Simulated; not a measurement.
# O6HSr2Ni, PBEsol +U: a self-consistent calculation at fixed positions

Program: an electronic-structure code (development build), plane waves with its own PAW datasets. The cell is a known structure type with other elements put in, then strained and with its atoms displaced. It was generated, and needn't be a real material.

## Input

Lengths are in Å, energies in eV and positions fractional. Keys for the starting density, mixing and convergence are left out.

```yaml
crystal:
  lattice:
    - [1.0e-06, 5.542448, 0.003369]
    - [5.54442, 1.0e-06, 0.001472]
    - [2.771163, 2.768826, -3.950667]
  atoms:
    - { symbol: O, position: [0.251809, 0.298289, 0.976423] }
    - { symbol: O, position: [0.265867, 0.774718, 0.018732] }
    - { symbol: O, position: [0.765278, 0.723936, 0.97722] }
    - { symbol: O, position: [0.738898, 0.227903, 0.981345] }
    - { symbol: O, position: [0.270171, 0.275776, 0.462654] }
    - { symbol: O, position: [0.771537, 0.788563, 0.455317] }
    - { symbol: H, position: [0.501516, 0.524116, 0.959408] }
    - { symbol: Sr, position: [0.739113, 0.251916, 0.48873] }
    - { symbol: Sr, position: [0.247422, 0.745178, 0.499689] }
    - { symbol: Ni, position: [0.977507, 0.96302, 0.026219], spin: 2.0 }
kpoints:
  mp_grid: { grid: [4, 4, 5], shift: [0.0, 0.0, 0.0] }
magnetization:
  spin_polarized: true
scf:
  occupations: { method: tetrahedron }
  lower_state_search: "off"
hamiltonian:
  pseudopotentials: { kind: paw }
  xc: pbesol
  hubbard:
    projectors: all-electron-ortho-atomic
    sites: [{ species: Ni, l: d, u_eff: 2.0 }]
basis:
  ecutwfc: 420
```

## Result

- Free energy: -16163.3742 eV per cell, -1616.3374 eV per atom (its zero depends on the PAW datasets)
- Valence electrons: 75
- k-points at the start of the run: 42
- Spin: collinear
- Total spin moment of the cell: about 3.0 μB

Electrons near each atom are the smooth valence density's integral over a sphere (radii in Å: O 0.95, H 0.66, Sr 1.40, Ni 1.38). The spheres may overlap, only waves up to 11 Å⁻¹ are summed, and the values aren't ionic charges. The spin moments are the program's own, from other spheres that don't overlap.

| Atom | Electrons | Spin moment, μB |
|---|---|---|
| O 1 | 5.37 | 0.55 |
| O 2 | 5.45 | 0.40 |
| O 3 | 5.42 | 0.34 |
| O 4 | 5.40 | 0.54 |
| O 5 | 5.34 | 0.72 |
| O 6 | 5.56 | 0.28 |
| H 7 | 0.31 | -0.06 |
| Sr 8 | 8.02 | 0.00 |
| Sr 9 | 8.03 | 0.00 |
| Ni 10 | 18.48 | -0.08 |

Eigenvalues of the Hubbard occupation matrices (spin up; spin down):

- Ni 10 3d: 0.53 0.54 0.99 1.00 1.00; 0.67 0.74 0.90 0.91 0.96

Long-wave Fourier components of the smooth valence density, as its integral over the cell times exp(-iG·r), in electrons:

| h k l | d, Å | Re | Im |
|---|---|---|---|
| 1 0 0 | 4.541 | 13.9 | 2.17 |
| 0 1 0 | 4.541 | 13.6 | 3.78 |
| 0 1 1 | 4.538 | 14.8 | 0.74 |
| 1 0 1 | 4.536 | 14.2 | -0.36 |
| 0 0 1 | 3.953 | 13.4 | -3.86 |
| 1 -1 0 | 3.920 | 12.9 | -0.73 |
| 1 1 1 | 3.920 | 12.6 | 0.86 |
| 1 1 0 | 2.785 | 12.9 | 8.69 |
| 1 -1 -1 | 2.784 | 13.2 | 1.45 |
| 1 -1 1 | 2.783 | 12.8 | -3.91 |
| 1 1 2 | 2.782 | 12.7 | -1.32 |
| 0 2 1 | 2.772 | 14.2 | 3.14 |
| 2 0 1 | 2.771 | 13.5 | 2.54 |
| 1 0 -1 | 2.381 | 11.2 | 3.61 |

This state isn't known to be the ground state.
